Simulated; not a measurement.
# Hf2Si2Se2, r2SCAN: a self-consistent calculation at fixed positions

Program: an electronic-structure code (development build), plane waves with its own PAW datasets. The cell is a known structure type with other elements put in, at an estimated volume. It was generated, and needn't be a real material.

## Input

Lengths are in Å, energies in eV and positions fractional. Keys for the starting density, mixing and convergence are left out.

```yaml
crystal:
  lattice:
    - [3.496996, 0.0, 0.0]
    - [0.0, 3.496996, 0.0]
    - [0.0, 0.0, 9.271327]
  atoms:
    - { symbol: Hf, position: [0.0, 0.5, 0.217] }
    - { symbol: Hf, position: [0.5, 0.0, 0.783] }
    - { symbol: Si, position: [0.0, 0.0, 0.0] }
    - { symbol: Si, position: [0.5, 0.5, 0.0] }
    - { symbol: Se, position: [0.0, 0.5, 0.645] }
    - { symbol: Se, position: [0.5, 0.0, 0.355] }
kpoints:
  mp_grid: { grid: [5, 5, 2], shift: [0.5, 0.5, 0.5] }
magnetization:
  spin_polarized: false
scf:
  occupations: { method: fermi_dirac }
  lower_state_search: "off"
hamiltonian:
  pseudopotentials: { kind: paw }
  xc: r2scan
basis:
  ecutwfc: 500
```

## Result

- Free energy: -43706.7548 eV per cell, -7284.4591 eV per atom (its zero depends on the PAW datasets)
- Energy extrapolated to zero smearing: -43706.7332 eV per cell
- Valence electrons: 92
- k-points at the start of the run: 6
- Spin: not polarised

Electrons near each atom are the smooth valence density's integral over a sphere (radii in Å: Hf 1.40, Si 1.40, Se 1.40). The spheres may overlap, only waves up to 11 Å⁻¹ are summed, and the values aren't ionic charges.

| Atom | Electrons |
|---|---|
| Hf 1 | 24.03 |
| Hf 2 | 24.03 |
| Si 3 | 3.91 |
| Si 4 | 3.91 |
| Se 5 | 15.16 |
| Se 6 | 15.16 |

Long-wave Fourier components of the smooth valence density, as its integral over the cell times exp(-iG·r), in electrons:

| h k l | d, Å | Re | Im |
|---|---|---|---|
| 0 0 1 | 9.271 | -1.51 | 0.00 |
| 0 0 2 | 4.636 | -41.2 | 0.00 |
| 0 1 1 | 3.272 | 0.00 | 17.6 |
| 0 1 -1 | 3.272 | 0.00 | -17.6 |
| 1 0 1 | 3.272 | 0.00 | -17.6 |
| 1 0 -1 | 3.272 | 0.00 | 17.6 |
| 0 0 3 | 3.090 | 1.83 | 0.00 |
| 0 1 2 | 2.792 | 0.00 | 33.7 |
| 0 1 -2 | 2.792 | 0.00 | -33.7 |
| 1 0 2 | 2.792 | 0.00 | -33.7 |
| 1 0 -2 | 2.792 | 0.00 | 33.7 |
| 1 1 0 | 2.473 | -47.8 | 0.00 |
| 1 -1 0 | 2.473 | -47.8 | 0.00 |
| 1 1 1 | 2.389 | 6.08 | 0.00 |

This state isn't known to be the ground state.
